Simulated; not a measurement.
# BS4SrLi2, HSE06: a self-consistent calculation at fixed positions

Program: an electronic-structure code (development build), plane waves with its own PAW datasets. The cell is a known structure type with other elements put in, then strained and with its atoms displaced. It was generated, and needn't be a real material.

## Input

Lengths are in Å, energies in eV and positions fractional. Keys for the starting density, mixing and convergence are left out.

```yaml
crystal:
  lattice:
    - [-3.087189, 3.083775, 3.67955]
    - [3.104356, -3.094828, 3.703369]
    - [3.098577, 3.106216, -3.688879]
  atoms:
    - { symbol: B, position: [0.496778, 0.501489, 0.002813] }
    - { symbol: S, position: [0.143646, 0.535691, 0.001645] }
    - { symbol: S, position: [0.465166, 0.471552, 0.610124] }
    - { symbol: S, position: [0.532404, 0.143146, 0.996976] }
    - { symbol: S, position: [0.858843, 0.857739, 0.393843] }
    - { symbol: Sr, position: [0.995492, 0.000797, 0.005026] }
    - { symbol: Li, position: [0.750846, 0.246387, 0.499098] }
    - { symbol: Li, position: [0.25744, 0.749147, 0.496225] }
kpoints:
  mp_grid: { grid: [2, 2, 3], shift: [0, 0, 0] }
magnetization:
  spin_polarized: false
scf:
  occupations: { method: fermi_dirac }
hamiltonian:
  pseudopotentials: { kind: paw }
  xc: hse06
basis:
  ecutwfc: 420
```

## Result

The hybrid ran on the mesh above. Its free energy and density were then corrected to a 4×4×4 mesh, by adding the change that a PBE run showed between the two meshes.

- Free energy: -7730.3867 eV per cell, -966.2983 eV per atom (its zero depends on the PAW datasets)
- Valence electrons: 43
- k-points at the start of the run: 8
- Spin: not polarised

Electrons near each atom are the smooth valence density's integral over a sphere (radii in Å: B 1.15, S 1.32, Sr 1.40, Li 1.40). The spheres may overlap, only waves up to 11 Å⁻¹ are summed, and the values aren't ionic charges.

| Atom | Electrons |
|---|---|
| B 1 | 2.59 |
| S 2 | 5.39 |
| S 3 | 5.36 |
| S 4 | 5.36 |
| S 5 | 5.36 |
| Sr 6 | 8.09 |
| Li 7 | 3.12 |
| Li 8 | 3.20 |

Long-wave Fourier components of the smooth valence density, as its integral over the cell times exp(-iG·r), in electrons:

| h k l | d, Å | Re | Im |
|---|---|---|---|
| 0 1 0 | 4.760 | 1.83 | 0.17 |
| 0 1 -1 | 4.750 | 1.76 | -0.02 |
| 1 0 -1 | 4.738 | 1.92 | 0.40 |
| 1 0 0 | 4.736 | 1.72 | 0.05 |
| 0 0 1 | 4.390 | 5.86 | -0.19 |
| 1 -1 0 | 4.373 | 5.88 | 0.54 |
| 1 1 -1 | 3.691 | -3.15 | 0.52 |
| 1 -1 -1 | 3.101 | 1.15 | 0.02 |
| 1 -1 1 | 3.095 | 1.11 | -0.15 |
| 0 2 -1 | 2.829 | 8.41 | -7.39 |
| 1 1 0 | 2.827 | 8.66 | 7.61 |
| 1 1 -2 | 2.824 | 8.62 | 7.90 |
| 2 0 -1 | 2.813 | 8.54 | -7.31 |
| 0 1 1 | 2.602 | 3.96 | -4.19 |

This state isn't known to be the ground state.
